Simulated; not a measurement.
# Mn2S2Bi, a composed functional: a self-consistent calculation at fixed positions

Program: an electronic-structure code (development build), plane waves with its own PAW datasets. The cell is a known structure type with other elements put in, at an estimated volume. It was generated, and needn't be a real material.

## Input

Lengths are in Å, energies in eV and positions fractional. Keys for the starting density, mixing and convergence are left out.

```yaml
crystal:
  lattice:
    - [0.0, 3.90934237, 0.0]
    - [3.90934237, 0.0, 0.0]
    - [1.95467119, 1.95467119, -6.58258077]
  atoms:
    - { symbol: Mn, position: [0.75, 0.25, 0.5], spin: 3.15 }
    - { symbol: Mn, position: [0.25, 0.75, 0.5], spin: 3.15 }
    - { symbol: S, position: [0.36, 0.36, 0.28] }
    - { symbol: S, position: [0.64, 0.64, 0.72] }
    - { symbol: Bi, position: [0.0, 0.0, 0.0] }
  symmetry: { detect: false, time_reversal: true }
kpoints:
  mp_grid: { grid: [3, 3, 2], shift: [0, 0, 0] }
magnetization:
  spin_polarized: true
scf:
  occupations: { method: fermi_dirac, width: 0.1041 }
hamiltonian:
  pseudopotentials: { kind: paw }
  xc:
    exchange: pbe
    correlation: pbe
    exx: { coeff: 0.247, omega: 0.202 }
basis:
  ecutwfc: 420
```

## Result

The hybrid ran on the mesh above. Its free energy and density were then corrected to a 5×5×3 mesh, by adding the change that a PBE run showed between the two meshes.

- Free energy: -22003.0397 eV per cell, -4400.6079 eV per atom (its zero depends on the PAW datasets)
- Valence electrons: 57
- k-points at the start of the run: 10
- Spin: collinear
- Total spin moment of the cell: about -0.3 μB

Electrons near each atom are the smooth valence density's integral over a sphere (radii in Å: Mn 1.40, S 1.32, Bi 1.40). The spheres may overlap, only waves up to 11 Å⁻¹ are summed, and the values aren't ionic charges. The spin moments are the program's own, from other spheres that don't overlap.

| Atom | Electrons | Spin moment, μB |
|---|---|---|
| Mn 1 | 14.33 | -4.07 |
| Mn 2 | 14.34 | 4.05 |
| S 3 | 5.45 | -0.03 |
| S 4 | 5.45 | -0.03 |
| Bi 5 | 12.62 | -0.14 |

Long-wave Fourier components of the smooth valence density, as its integral over the cell times exp(-iG·r), in electrons:

| h k l | d, Å | Re | Im |
|---|---|---|---|
| 0 0 1 | 6.583 | -16.3 | 0.00 |
| 0 1 1 | 3.748 | 5.06 | 0.00 |
| 1 0 1 | 3.748 | 5.06 | 0.00 |
| 0 1 0 | 3.748 | 5.07 | 0.00 |
| 1 0 0 | 3.748 | 5.07 | 0.00 |
| 0 0 2 | 3.291 | 24.9 | 0.00 |
| 0 1 2 | 2.919 | 12.0 | 0.00 |
| 1 0 2 | 2.919 | 12.0 | 0.00 |
| 0 1 -1 | 2.919 | 12.0 | 0.00 |
| 1 0 -1 | 2.919 | 12.0 | 0.00 |
| 1 1 1 | 2.764 | -7.98 | 0.00 |
| 1 -1 0 | 2.764 | -7.99 | 0.00 |
| 1 1 2 | 2.549 | 24.2 | 0.00 |
| 1 -1 1 | 2.549 | 24.2 | 0.00 |

This state isn't known to be the ground state.
